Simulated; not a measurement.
# La2Ni2O6, r2SCAN: a self-consistent calculation at fixed positions

Program: an electronic-structure code (development build), plane waves with its own PAW datasets. The cell is a known structure type with other elements put in, at an estimated volume. It was generated, and needn't be a real material.

## Input

Lengths are in Å, energies in eV and positions fractional. Keys for the starting density, mixing and convergence are left out.

```yaml
crystal:
  lattice:
    - [3.74480569, 3.74480569, 0.0]
    - [3.74480569, -3.74480569, 0.0]
    - [0.0, 0.0, 3.74480569]
  atoms:
    - { symbol: La, position: [0.0, 0.0, 0.0] }
    - { symbol: La, position: [0.5, 0.5, 0.0] }
    - { symbol: Ni, position: [0.0, 0.5, 0.5] }
    - { symbol: Ni, position: [0.5, 0.0, 0.5] }
    - { symbol: O, position: [0.25, 0.75, 0.5] }
    - { symbol: O, position: [0.75, 0.25, 0.5] }
    - { symbol: O, position: [0.25, 0.25, 0.5] }
    - { symbol: O, position: [0.75, 0.75, 0.5] }
    - { symbol: O, position: [0.0, 0.5, 0.0] }
    - { symbol: O, position: [0.5, 0.0, 0.0] }
kpoints:
  mp_grid: { grid: [4, 4, 5], shift: [0.0, 0.0, 0.5] }
magnetization:
  spin_polarized: true
scf:
  occupations: { method: fermi_dirac, width: 0.0166 }
hamiltonian:
  pseudopotentials: { kind: paw }
  xc: r2scan
basis:
  ecutwfc: 500
```

## Result

- Free energy: -27640.2719 eV per cell, -2764.0272 eV per atom (its zero depends on the PAW datasets)
- Energy extrapolated to zero smearing: -27640.2714 eV per cell
- Valence electrons: 94
- k-points at the start of the run: 18
- Spin: collinear
- Total spin moment of the cell: about 1.9 μB

Electrons near each atom are the smooth valence density's integral over a sphere (radii in Å: La 1.40, Ni 1.38, O 0.95). The spheres may overlap, only waves up to 11 Å⁻¹ are summed, and the values aren't ionic charges. The spin moments are the program's own, from other spheres that don't overlap.

| Atom | Electrons | Spin moment, μB |
|---|---|---|
| La 1 | 8.20 | 0.00 |
| La 2 | 8.20 | 0.00 |
| Ni 3 | 19.16 | 0.91 |
| Ni 4 | 19.16 | 0.91 |
| O 5 | 5.79 | -0.01 |
| O 6 | 5.79 | -0.01 |
| O 7 | 5.79 | -0.01 |
| O 8 | 5.79 | -0.01 |
| O 9 | 5.80 | 0.01 |
| O 10 | 5.80 | 0.01 |

Long-wave Fourier components of the smooth valence density, as its integral over the cell times exp(-iG·r), in electrons:

| h k l | d, Å | Re | Im |
|---|---|---|---|
| 0 0 1 | 3.745 | -28.4 | 0.00 |
| 1 1 0 | 3.745 | -28.4 | 0.00 |
| 1 -1 0 | 3.745 | -28.4 | 0.00 |
| 0 2 0 | 2.648 | 23.2 | 0.00 |
| 1 1 1 | 2.648 | 23.2 | 0.00 |
| 1 1 -1 | 2.648 | 23.2 | 0.00 |
| 1 -1 1 | 2.648 | 23.2 | 0.00 |
| 1 -1 -1 | 2.648 | 23.2 | 0.00 |
| 2 0 0 | 2.648 | 23.2 | 0.00 |
| 0 2 1 | 2.162 | 1.85 | 0.00 |
| 0 2 -1 | 2.162 | 1.85 | 0.00 |
| 2 0 1 | 2.162 | 1.85 | 0.00 |
| 2 0 -1 | 2.162 | 1.85 | 0.00 |
| 0 0 2 | 1.872 | 38.3 | 0.00 |

This state isn't known to be the ground state.
